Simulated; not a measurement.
# Er2BrCl5, PBE: a self-consistent calculation at fixed positions

Program: an electronic-structure code (development build), plane waves with its own PAW datasets. The cell is a crystal's, with a point defect. It was generated, and needn't be a real material.

## Input

Lengths are in Å, energies in eV and positions fractional. Keys for the starting density, mixing and convergence are left out.

```yaml
crystal:
  lattice:
    - [3.444241, 6.010932, -0.017728]
    - [3.4928, -6.039061, -0.045817]
    - [2.348195, -0.023419, -5.980572]
  atoms:
    - { symbol: Er, position: [0.146778, 0.836565, 0.997613] }
    - { symbol: Er, position: [0.832294, 0.166392, 0.00635] }
    - { symbol: Br, position: [0.229659, 0.222956, 0.74521] }
    - { symbol: Cl, position: [0.779164, 0.770023, 0.256173] }
    - { symbol: Cl, position: [0.431685, 0.063029, 0.231968] }
    - { symbol: Cl, position: [0.920376, 0.558607, 0.751853] }
    - { symbol: Cl, position: [0.582106, 0.944939, 0.741201] }
    - { symbol: Cl, position: [0.054551, 0.427973, 0.231479] }
kpoints:
  mp_grid: { grid: [3, 3, 3], shift: [0.5, 0.0, 0.5] }
magnetization:
  spin_polarized: false
scf:
  occupations: { method: fermi_dirac }
  lower_state_search: "off"
hamiltonian:
  pseudopotentials: { kind: paw }
  xc: pbe
basis:
  ecutwfc: 420
```

## Result

- Free energy: -32367.9488 eV per cell, -4045.9936 eV per atom (its zero depends on the PAW datasets)
- Energy extrapolated to zero smearing: -32367.3178 eV per cell
- Valence electrons: 86
- k-points at the start of the run: 14
- Spin: not polarised

Electrons near each atom are the smooth valence density's integral over a sphere (radii in Å: Er 1.40, Br 1.40, Cl 1.28). The spheres may overlap, only waves up to 11 Å⁻¹ are summed, and the values aren't ionic charges.

| Atom | Electrons |
|---|---|
| Er 1 | 19.93 |
| Er 2 | 19.93 |
| Br 3 | 6.14 |
| Cl 4 | 6.23 |
| Cl 5 | 6.23 |
| Cl 6 | 6.21 |
| Cl 7 | 6.17 |
| Cl 8 | 6.23 |

Long-wave Fourier components of the smooth valence density, as its integral over the cell times exp(-iG·r), in electrons:

| h k l | d, Å | Re | Im |
|---|---|---|---|
| 1 -1 0 | 6.025 | -21.1 | -1.98 |
| 0 0 1 | 5.959 | 39.0 | -0.68 |
| 0 1 0 | 5.689 | 21.1 | -0.53 |
| 1 0 0 | 5.662 | 22.7 | 2.96 |
| 0 1 1 | 5.037 | 19.4 | -0.96 |
| 1 0 1 | 5.001 | 22.1 | -0.03 |
| 1 -1 -1 | 4.246 | -16.6 | -1.51 |
| 1 -1 1 | 4.227 | -15.3 | -1.27 |
| 0 1 -1 | 3.565 | 15.2 | -0.56 |
| 1 0 -1 | 3.564 | 16.5 | 1.19 |
| 1 -2 0 | 3.416 | -30.0 | -3.38 |
| 1 1 1 | 3.414 | 32.1 | 1.79 |
| 2 -1 0 | 3.398 | -29.6 | -4.28 |
| 1 -2 -1 | 3.262 | -8.35 | -4.37 |

This state isn't known to be the ground state.
